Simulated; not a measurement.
# Y4In2Ge4, PBE: a self-consistent calculation at fixed positions

Program: an electronic-structure code (development build), plane waves with its own PAW datasets. The cell is a known structure type with other elements put in, at an estimated volume. It was generated, and needn't be a real material.

## Input

Lengths are in Å, energies in eV and positions fractional. Keys for the starting density, mixing and convergence are left out.

```yaml
crystal:
  lattice:
    - [7.351835, 0.0, 0.0]
    - [0.0, 7.351835, 0.0]
    - [0.0, 0.0, 4.20125]
  atoms:
    - { symbol: "Y", position: [0.17813, 0.67813, 0.5] }
    - { symbol: "Y", position: [0.32187, 0.17813, 0.5] }
    - { symbol: "Y", position: [0.82187, 0.32187, 0.5] }
    - { symbol: "Y", position: [0.67813, 0.82187, 0.5] }
    - { symbol: In, position: [0.0, 0.0, 0.0] }
    - { symbol: In, position: [0.5, 0.5, 0.0] }
    - { symbol: Ge, position: [0.37847, 0.87847, 0.0] }
    - { symbol: Ge, position: [0.12153, 0.37847, 0.0] }
    - { symbol: Ge, position: [0.62153, 0.12153, 0.0] }
    - { symbol: Ge, position: [0.87847, 0.62153, 0.0] }
kpoints:
  mp_grid: { grid: [3, 3, 4], shift: [0.5, 0.5, 0.5] }
magnetization:
  spin_polarized: false
scf:
  occupations: { method: fermi_dirac }
  lower_state_search: "off"
hamiltonian:
  pseudopotentials: { kind: paw }
  xc: pbe
basis:
  ecutwfc: 420
```

## Result

- Free energy: -43777.6300 eV per cell, -4377.7630 eV per atom (its zero depends on the PAW datasets)
- Energy extrapolated to zero smearing: -43777.5392 eV per cell
- Valence electrons: 126
- k-points at the start of the run: 6
- Spin: not polarised

Electrons near each atom are the smooth valence density's integral over a sphere (radii in Å: Y 1.40, In 1.40, Ge 1.40). The spheres may overlap, only waves up to 11 Å⁻¹ are summed, and the values aren't ionic charges.

| Atom | Electrons |
|---|---|
| Y 1 | 8.90 |
| Y 2 | 8.90 |
| Y 3 | 8.90 |
| Y 4 | 8.90 |
| In 5 | 11.45 |
| In 6 | 11.45 |
| Ge 7 | 13.11 |
| Ge 8 | 13.11 |
| Ge 9 | 13.11 |
| Ge 10 | 13.11 |

Long-wave Fourier components of the smooth valence density, as its integral over the cell times exp(-iG·r), in electrons:

| h k l | d, Å | Re | Im |
|---|---|---|---|
| 1 1 0 | 5.199 | -10.5 | 0.00 |
| 1 -1 0 | 5.199 | -10.5 | 0.00 |
| 0 0 1 | 4.201 | 35.9 | 0.00 |
| 0 2 0 | 3.676 | 3.61 | 0.00 |
| 2 0 0 | 3.676 | 3.61 | 0.00 |
| 1 2 0 | 3.288 | 12.0 | 0.00 |
| 1 -2 0 | 3.288 | -12.0 | 0.00 |
| 2 1 0 | 3.288 | -12.0 | 0.00 |
| 2 -1 0 | 3.288 | 12.0 | 0.00 |
| 1 1 1 | 3.268 | -0.58 | 0.00 |
| 1 1 -1 | 3.268 | -0.58 | 0.00 |
| 1 -1 1 | 3.268 | -0.58 | 0.00 |
| 1 -1 -1 | 3.268 | -0.58 | 0.00 |
| 0 2 1 | 2.767 | 27.2 | 0.00 |

This state isn't known to be the ground state.
